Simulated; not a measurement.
# O2S2La2Cu2, PBE: a self-consistent calculation at fixed positions

Program: an electronic-structure code (development build), plane waves with its own PAW datasets. The cell is strained, with displaced atoms. It was generated, and needn't be a real material.

## Input

Lengths are in Å, energies in eV and positions fractional. Keys for the starting density, mixing and convergence are left out.

```yaml
crystal:
  lattice:
    - [3.894107, -0.042828, 0.027261]
    - [-0.042828, 3.841947, -0.114278]
    - [0.058102, -0.243567, 8.278688]
  atoms:
    - { symbol: O, position: [0.234737, 0.668989, 0.99717] }
    - { symbol: O, position: [0.706997, 0.338504, 0.99498] }
    - { symbol: S, position: [0.297036, 0.284276, 0.697375] }
    - { symbol: S, position: [0.720089, 0.707483, 0.365916] }
    - { symbol: La, position: [0.21795, 0.26274, 0.162659] }
    - { symbol: La, position: [0.744303, 0.734137, 0.833607] }
    - { symbol: Cu, position: [0.260891, 0.776739, 0.509839] }
    - { symbol: Cu, position: [0.691828, 0.251099, 0.505532] }
kpoints:
  mp_grid: { grid: [5, 5, 2], shift: [0.0, 0.0, 0.5] }
magnetization:
  spin_polarized: false
scf:
  occupations: { method: fermi_dirac, width: 0.0473 }
  lower_state_search: "off"
hamiltonian:
  pseudopotentials: { kind: paw }
  xc: pbe
basis:
  ecutwfc: 420
```

## Result

- Free energy: -28697.9107 eV per cell, -3587.2388 eV per atom (its zero depends on the PAW datasets)
- Energy extrapolated to zero smearing: -28697.9107 eV per cell
- Valence electrons: 84
- k-points at the start of the run: 25
- Spin: not polarised

Electrons near each atom are the smooth valence density's integral over a sphere (radii in Å: O 0.95, S 1.32, La 1.40, Cu 1.40). The spheres may overlap, only waves up to 11 Å⁻¹ are summed, and the values aren't ionic charges.

| Atom | Electrons |
|---|---|
| O 1 | 5.74 |
| O 2 | 5.76 |
| S 3 | 5.59 |
| S 4 | 5.68 |
| La 5 | 8.37 |
| La 6 | 8.54 |
| Cu 7 | 18.88 |
| Cu 8 | 19.05 |

Long-wave Fourier components of the smooth valence density, as the integral over the cell of the density times exp(-iG·r), in electrons:

| h k l | d, Å | Re | Im |
|---|---|---|---|
| 0 0 1 | 8.267 | -20.4 | 3.30 |
| 0 0 2 | 4.134 | 33.5 | -1.25 |
| 1 0 0 | 3.893 | -8.57 | -0.96 |
| 0 1 0 | 3.836 | -5.49 | -0.14 |
| 0 1 -1 | 3.561 | -3.48 | -0.75 |
| 1 0 1 | 3.540 | 4.02 | -2.18 |
| 1 0 -1 | 3.505 | 9.86 | 1.47 |
| 0 1 1 | 3.404 | -10.6 | -0.80 |
| 0 1 -2 | 2.898 | 8.35 | 2.16 |
| 1 0 2 | 2.853 | -17.7 | -0.02 |
| 1 0 -2 | 2.816 | 4.49 | 0.68 |
| 1 -1 0 | 2.762 | -22.4 | -7.59 |
| 0 0 3 | 2.756 | -22.3 | 1.79 |
| 0 1 2 | 2.733 | -9.93 | 0.35 |

This state isn't known to be the ground state.
